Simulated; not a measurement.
# Zn2Cr4S8Pt, PBE +U: a self-consistent calculation at fixed positions

Program: an electronic-structure code (development build), plane waves with its own PAW datasets. The cell is a crystal's, with a point defect. It was generated, and needn't be a real material.

## Input

Lengths are in Å, energies in eV and positions fractional. Keys for the starting density, mixing and convergence are left out.

```yaml
crystal:
  lattice:
    - [-0.099847, 5.05796, 4.948143]
    - [5.040328, -0.171918, 5.020215]
    - [4.839034, 4.928739, 0.029375]
  atoms:
    - { symbol: Zn, position: [0.119768, 0.131767, 0.128632] }
    - { symbol: Zn, position: [0.87595, 0.86298, 0.879582] }
    - { symbol: Cr, position: [0.500379, 0.50016, 0.48614], spin: 3.0 }
    - { symbol: Cr, position: [0.004363, 0.50162, 0.487382], spin: 3.0 }
    - { symbol: Cr, position: [0.50502, 0.500263, 0.008839], spin: 3.0 }
    - { symbol: Cr, position: [0.499684, 0.992734, 0.513874], spin: 3.0 }
    - { symbol: S, position: [0.263173, 0.259011, 0.26367] }
    - { symbol: S, position: [0.275698, 0.736008, 0.758915] }
    - { symbol: S, position: [0.252289, 0.247912, 0.746288] }
    - { symbol: S, position: [0.755112, 0.283106, 0.729053] }
    - { symbol: S, position: [0.731194, 0.253835, 0.254256] }
    - { symbol: S, position: [0.744958, 0.730672, 0.744832] }
    - { symbol: S, position: [0.274235, 0.712979, 0.252142] }
    - { symbol: S, position: [0.74357, 0.737231, 0.266155] }
    - { symbol: Pt, position: [0.282598, 0.386687, 0.920496] }
kpoints:
  mp_grid: { grid: [3, 3, 3], shift: [0.0, 0.0, 0.5] }
magnetization:
  spin_polarized: true
scf:
  occupations: { method: fermi_dirac }
hamiltonian:
  pseudopotentials: { kind: paw }
  xc: pbe
  hubbard:
    sites: [{ species: Cr, l: d, u_eff: 2.09 }]
    projectors: all-electron-ortho-atomic
basis:
  ecutwfc: 420
```

## Result

- Free energy: -39887.3668 eV per cell, -2659.1578 eV per atom (its zero depends on the PAW datasets)
- Energy extrapolated to zero smearing: -39887.3376 eV per cell
- Valence electrons: 146
- k-points at the start of the run: 14
- Spin: collinear
- Total spin moment of the cell: about 12.0 μB

Electrons near each atom are the smooth valence density's integral over a sphere (radii in Å: Zn 1.40, Cr 1.40, S 1.32, Pt 1.40). The spheres may overlap, only waves up to 11 Å⁻¹ are summed, and the values aren't ionic charges. The spin moments are the program's own, from other spheres that don't overlap.

| Atom | Electrons | Spin moment, μB |
|---|---|---|
| Zn 1 | 12.23 | 0.00 |
| Zn 2 | 11.55 | 0.01 |
| Cr 3 | 13.52 | 2.78 |
| Cr 4 | 13.43 | 2.80 |
| Cr 5 | 13.72 | 2.63 |
| Cr 6 | 13.27 | 2.98 |
| S 7 | 6.05 | -0.09 |
| S 8 | 5.77 | -0.09 |
| S 9 | 6.11 | -0.09 |
| S 10 | 5.45 | -0.10 |
| S 11 | 5.49 | -0.09 |
| S 12 | 5.51 | -0.08 |
| S 13 | 5.53 | -0.07 |
| S 14 | 5.51 | -0.09 |
| Pt 15 | 18.39 | -0.05 |

Long-wave Fourier components of the smooth valence density, as its integral over the cell times exp(-iG·r), in electrons:

| h k l | d, Å | Re | Im |
|---|---|---|---|
| 0 1 0 | 5.957 | -26.3 | -9.34 |
| 1 0 0 | 5.843 | -15.2 | -14.8 |
| 1 1 1 | 5.694 | -0.38 | 5.98 |
| 0 0 1 | 5.648 | 2.53 | 5.29 |
| 1 0 1 | 5.072 | 4.76 | -13.8 |
| 0 1 1 | 4.982 | -6.35 | -10.1 |
| 1 1 0 | 4.969 | -8.04 | 11.1 |
| 1 -1 0 | 3.665 | 28.8 | 8.42 |
| 0 1 -1 | 3.563 | 6.26 | -5.06 |
| 1 2 1 | 3.554 | -6.34 | 2.60 |
| 2 1 1 | 3.536 | -9.92 | 11.1 |
| 1 0 -1 | 3.483 | 10.1 | -9.27 |
| 1 1 2 | 3.453 | -30.3 | 1.30 |
| 1 -1 1 | 3.112 | 37.0 | 7.66 |

This state isn't known to be the ground state.
